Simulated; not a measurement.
# Ba2YO6S, PBE: a self-consistent calculation at fixed positions

Program: an electronic-structure code (development build), plane waves with its own PAW datasets. The cell is a known structure type with other elements put in, then strained and with its atoms displaced. It was generated, and needn't be a real material.

## Input

Lengths are in Å, energies in eV and positions fractional. Keys for the starting density, mixing and convergence are left out.

```yaml
crystal:
  lattice:
    - [0.032799, 4.195981, 4.218587]
    - [4.198767, -0.025078, 4.276465]
    - [4.157637, 4.212727, 0.016052]
  atoms:
    - { symbol: Ba, position: [0.248455, 0.237865, 0.245104] }
    - { symbol: Ba, position: [0.746683, 0.770861, 0.745358] }
    - { symbol: "Y", position: [0.495732, 0.484725, 0.524921] }
    - { symbol: O, position: [0.76402, 0.248361, 0.244853] }
    - { symbol: O, position: [0.229162, 0.727046, 0.282438] }
    - { symbol: O, position: [0.223752, 0.765193, 0.746519] }
    - { symbol: O, position: [0.752444, 0.255156, 0.745132] }
    - { symbol: O, position: [0.257023, 0.257907, 0.725705] }
    - { symbol: O, position: [0.730363, 0.761505, 0.262728] }
    - { symbol: S, position: [0.992532, 0.024744, 0.988121] }
kpoints:
  mp_grid: { grid: [4, 4, 4], shift: [0.0, 0.5, 0.0] }
magnetization:
  spin_polarized: false
scf:
  occupations: { method: fermi_dirac, width: 0.0143 }
  lower_state_search: "off"
hamiltonian:
  pseudopotentials: { kind: paw }
  xc: pbe
basis:
  ecutwfc: 420
```

## Result

- Free energy: -20058.4305 eV per cell, -2005.8430 eV per atom (its zero depends on the PAW datasets)
- Energy extrapolated to zero smearing: -20058.4296 eV per cell
- Valence electrons: 73
- k-points at the start of the run: 32
- Spin: not polarised

Electrons near each atom are the smooth valence density's integral over a sphere (radii in Å: Ba 1.40, Y 1.40, O 0.95, S 1.32). The spheres may overlap, only waves up to 11 Å⁻¹ are summed, and the values aren't ionic charges.

| Atom | Electrons |
|---|---|
| Ba 1 | 7.36 |
| Ba 2 | 7.36 |
| Y 3 | 9.73 |
| O 4 | 5.59 |
| O 5 | 5.55 |
| O 6 | 5.59 |
| O 7 | 5.63 |
| O 8 | 5.63 |
| O 9 | 5.54 |
| S 10 | 5.00 |

Long-wave Fourier components of the smooth valence density, as its integral over the cell times exp(-iG·r), in electrons:

| h k l | d, Å | Re | Im |
|---|---|---|---|
| 0 1 0 | 4.904 | -2.85 | -1.36 |
| 1 1 1 | 4.865 | -4.91 | 0.12 |
| 0 0 1 | 4.840 | -6.29 | 1.50 |
| 1 0 0 | 4.815 | -2.67 | 0.01 |
| 1 1 0 | 4.239 | 9.99 | 2.02 |
| 1 0 1 | 4.217 | 10.0 | 0.78 |
| 0 1 1 | 4.161 | 10.2 | -1.16 |
| 0 1 -1 | 3.004 | 5.48 | -0.57 |
| 1 2 1 | 2.996 | 5.11 | 1.18 |
| 2 1 1 | 2.975 | 5.15 | -0.51 |
| 1 -1 0 | 2.965 | 5.21 | 0.51 |
| 1 1 2 | 2.959 | 5.00 | -0.08 |
| 1 0 -1 | 2.944 | 5.02 | 1.93 |
| 1 2 0 | 2.571 | -5.23 | -1.71 |

This state isn't known to be the ground state.
